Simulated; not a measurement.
# As4Cu2Dy2, a composed functional: a self-consistent calculation at fixed positions

Program: an electronic-structure code (development build), plane waves with its own PAW datasets. The cell is a known structure type with other elements put in, at an estimated volume. It was generated, and needn't be a real material.

## Input

Lengths are in Å, energies in eV and positions fractional. Keys for the starting density, mixing and convergence are left out.

```yaml
crystal:
  lattice:
    - [3.90345, 0.0, 0.0]
    - [0.0, 3.90345, 0.0]
    - [0.0, 0.0, 9.904618]
  atoms:
    - { symbol: As, position: [0.25, 0.25, 0.6581] }
    - { symbol: As, position: [0.75, 0.75, 0.3419] }
    - { symbol: Cu, position: [0.75, 0.25, 0.5] }
    - { symbol: Cu, position: [0.25, 0.75, 0.5] }
    - { symbol: Dy, position: [0.25, 0.25, 0.23844] }
    - { symbol: Dy, position: [0.75, 0.75, 0.76156] }
    - { symbol: As, position: [0.75, 0.25, 0.0] }
    - { symbol: As, position: [0.25, 0.75, 0.0] }
kpoints:
  mp_grid: { grid: [5, 5, 2], shift: [0.0, 0.0, 0.5] }
magnetization:
  spin_polarized: false
scf:
  occupations: { method: fermi_dirac }
  lower_state_search: "off"
hamiltonian:
  pseudopotentials: { kind: paw }
  xc: { exchange: pbe, correlation: lda }
basis:
  ecutwfc: 420
```

## Result

- Free energy: -54247.9396 eV per cell, -6780.9925 eV per atom (its zero depends on the PAW datasets)
- Energy extrapolated to zero smearing: -54247.2870 eV per cell
- Valence electrons: 138
- k-points at the start of the run: 6
- Spin: not polarised

Electrons near each atom are the smooth valence density's integral over a sphere (radii in Å: As 1.40, Cu 1.40, Dy 1.40). The spheres may overlap, only waves up to 11 Å⁻¹ are summed, and the values aren't ionic charges.

| Atom | Electrons |
|---|---|
| As 1 | 14.36 |
| As 2 | 14.36 |
| Cu 3 | 18.71 |
| Cu 4 | 18.71 |
| Dy 5 | 17.94 |
| Dy 6 | 17.94 |
| As 7 | 14.05 |
| As 8 | 14.05 |

Long-wave Fourier components of the smooth valence density, as its integral over the cell times exp(-iG·r), in electrons:

| h k l | d, Å | Re | Im |
|---|---|---|---|
| 0 0 1 | 9.905 | -21.1 | 0.00 |
| 0 0 2 | 4.952 | 16.7 | 0.00 |
| 0 1 1 | 3.632 | -9.54 | 0.00 |
| 0 1 -1 | 3.632 | 9.54 | 0.00 |
| 1 0 1 | 3.632 | -9.54 | 0.00 |
| 1 0 -1 | 3.632 | 9.54 | 0.00 |
| 0 0 3 | 3.301 | 6.19 | 0.00 |
| 0 1 2 | 3.066 | -22.5 | 0.00 |
| 0 1 -2 | 3.066 | 22.5 | 0.00 |
| 1 0 2 | 3.066 | -22.5 | 0.00 |
| 1 0 -2 | 3.066 | 22.5 | 0.00 |
| 1 1 0 | 2.760 | 4.28 | 0.00 |
| 1 -1 0 | 2.760 | -4.28 | 0.00 |
| 1 1 1 | 2.659 | -0.52 | 0.00 |

A later search on this cell and these settings reached a state 1.3 meV per atom lower, so the state above isn't the ground state.
